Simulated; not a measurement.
# Fe4As4S4, PBE: a self-consistent calculation at fixed positions

Program: an electronic-structure code (development build), plane waves with its own PAW datasets. The cell is a crystal's, with a point defect. It was generated, and needn't be a real material.

## Input

Lengths are in Å, energies in eV and positions fractional. Keys for the starting density, mixing and convergence are left out.

```yaml
crystal:
  lattice:
    - [5.490098, 0.144104, -0.002735]
    - [0.142259, 5.605125, 0.237369]
    - [-2.091841, 0.169496, 5.438632]
  atoms:
    - { symbol: Fe, position: [0.306924, 0.01334, 0.256485] }
    - { symbol: Fe, position: [0.74138, 0.014298, 0.685139] }
    - { symbol: Fe, position: [0.273694, 0.504656, 0.753866] }
    - { symbol: As, position: [0.701174, 0.480168, 0.209379] }
    - { symbol: As, position: [0.167038, 0.380693, 0.382609] }
    - { symbol: As, position: [0.834237, 0.613054, 0.634326] }
    - { symbol: Fe, position: [0.192705, 0.100843, 0.848935] }
    - { symbol: As, position: [0.837782, 0.867655, 0.142728] }
    - { symbol: S, position: [0.348132, 0.63017, 0.177381] }
    - { symbol: S, position: [0.607017, 0.386815, 0.823837] }
    - { symbol: S, position: [0.352373, 0.86962, 0.679852] }
    - { symbol: S, position: [0.662907, 0.168564, 0.30095] }
kpoints:
  mp_grid: { grid: [4, 3, 4], shift: [0.0, 0.5, 0.0] }
magnetization:
  spin_polarized: false
scf:
  occupations: { method: fermi_dirac }
  lower_state_search: "off"
hamiltonian:
  pseudopotentials: { kind: paw }
  xc: pbe
total_charge: -2
basis:
  ecutwfc: 420
```

## Result

- Free energy: -40916.0763 eV per cell, -3409.6730 eV per atom (its zero depends on the PAW datasets)
- Energy extrapolated to zero smearing: -40915.9222 eV per cell
- Valence electrons: 150
- k-points at the start of the run: 26
- Spin: not polarised

Electrons near each atom are the smooth valence density's integral over a sphere (radii in Å: Fe 1.40, As 1.40, S 1.32). The spheres may overlap, only waves up to 11 Å⁻¹ are summed, and the values aren't ionic charges.

| Atom | Electrons |
|---|---|
| Fe 1 | 16.46 |
| Fe 2 | 16.21 |
| Fe 3 | 17.40 |
| As 4 | 15.87 |
| As 5 | 14.64 |
| As 6 | 14.55 |
| Fe 7 | 16.23 |
| As 8 | 14.35 |
| S 9 | 5.99 |
| S 10 | 6.47 |
| S 11 | 5.88 |
| S 12 | 6.49 |

Long-wave Fourier components of the smooth valence density, as its integral over the cell times exp(-iG·r), in electrons:

| h k l | d, Å | Re | Im |
|---|---|---|---|
| 0 1 0 | 5.585 | 0.97 | -3.18 |
| 0 0 1 | 5.423 | -3.83 | 2.92 |
| 1 0 0 | 5.111 | 1.84 | -3.96 |
| 1 0 -1 | 4.657 | -7.22 | -6.51 |
| 0 1 1 | 4.064 | 9.60 | 0.68 |
| 1 1 0 | 3.926 | -17.1 | 2.06 |
| 0 1 -1 | 3.738 | 10.9 | 2.83 |
| 1 -1 0 | 3.632 | 17.7 | -3.51 |
| 1 -1 -1 | 3.578 | 31.5 | -12.6 |
| 1 1 -1 | 3.576 | 30.4 | -7.86 |
| 1 0 1 | 3.187 | 0.76 | 1.47 |
| 1 1 1 | 2.893 | -3.07 | -4.46 |
| 1 0 -2 | 2.864 | -33.3 | 5.37 |
| 0 2 0 | 2.792 | 45.4 | -2.64 |

This state isn't known to be the ground state.
